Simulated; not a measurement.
# Tl2Os4, r2SCAN +U: a self-consistent calculation at fixed positions

Program: an electronic-structure code (development build), plane waves with its own PAW datasets. The cell is a known structure type with other elements put in, then strained and with its atoms displaced. It was generated, and needn't be a real material.

## Input

Lengths are in Å, energies in eV and positions fractional. Keys for the starting density, mixing and convergence are left out.

```yaml
crystal:
  lattice:
    - [-0.029987, 4.053329, 3.877529]
    - [3.748105, 0.044769, 3.802773]
    - [3.731289, 3.961757, 0.061584]
  atoms:
    - { symbol: Tl, position: [0.994489, 0.995775, 0.997203] }
    - { symbol: Tl, position: [0.219774, 0.254946, 0.272489] }
    - { symbol: Os, position: [0.644383, 0.609422, 0.622216] }
    - { symbol: Os, position: [0.122289, 0.622624, 0.62097] }
    - { symbol: Os, position: [0.625857, 0.626695, 0.151305] }
    - { symbol: Os, position: [0.599285, 0.143656, 0.63345] }
kpoints:
  mp_grid: { grid: [4, 4, 4], shift: [0.5, 0.5, 0.0] }
magnetization:
  spin_polarized: false
scf:
  occupations: { method: fermi_dirac }
  lower_state_search: "off"
hamiltonian:
  pseudopotentials: { kind: paw }
  xc: r2scan
  hubbard:
    projectors: all-electron-ortho-atomic
    sites: [{ species: Os, l: d, u_eff: 3.67 }]
basis:
  ecutwfc: 500
```

## Result

- Free energy: -68485.5161 eV per cell, -11414.2527 eV per atom (its zero depends on the PAW datasets)
- Energy extrapolated to zero smearing: -68485.4032 eV per cell
- Valence electrons: 90
- k-points at the start of the run: 32
- Spin: not polarised

Electrons near each atom are the smooth valence density's integral over a sphere (radii in Å: Tl 1.40, Os 1.40). The spheres may overlap, only waves up to 11 Å⁻¹ are summed, and the values aren't ionic charges.

| Atom | Electrons |
|---|---|
| Tl 1 | 11.24 |
| Tl 2 | 11.26 |
| Os 3 | 14.86 |
| Os 4 | 14.83 |
| Os 5 | 14.87 |
| Os 6 | 14.86 |

Eigenvalues of the Hubbard occupation matrices (for one spin):

- Os 3 5d: 0.56 0.65 0.67 0.81 0.83
- Os 4 5d: 0.55 0.66 0.69 0.80 0.84
- Os 5 5d: 0.60 0.61 0.66 0.80 0.83
- Os 6 5d: 0.58 0.64 0.67 0.80 0.84

Long-wave Fourier components of the smooth valence density, as its integral over the cell times exp(-iG·r), in electrons:

| h k l | d, Å | Re | Im |
|---|---|---|---|
| 1 0 0 | 4.514 | -6.01 | 7.99 |
| 1 1 1 | 4.468 | -8.93 | -5.80 |
| 0 1 0 | 4.402 | -9.95 | 6.13 |
| 0 0 1 | 4.378 | -10.5 | 6.76 |
| 1 0 1 | 3.983 | 1.52 | -0.02 |
| 1 1 0 | 3.808 | -1.19 | -0.82 |
| 0 1 1 | 3.755 | 5.67 | 1.52 |
| 2 1 1 | 2.802 | 12.4 | 2.20 |
| 1 -1 0 | 2.749 | 12.3 | -2.67 |
| 1 1 2 | 2.716 | 12.5 | 2.71 |
| 0 1 -1 | 2.705 | 12.3 | 0.56 |
| 1 0 -1 | 2.678 | 11.4 | 1.39 |
| 1 2 1 | 2.669 | 11.8 | -0.07 |
| 2 0 1 | 2.411 | 12.2 | 16.5 |

This state isn't known to be the ground state.
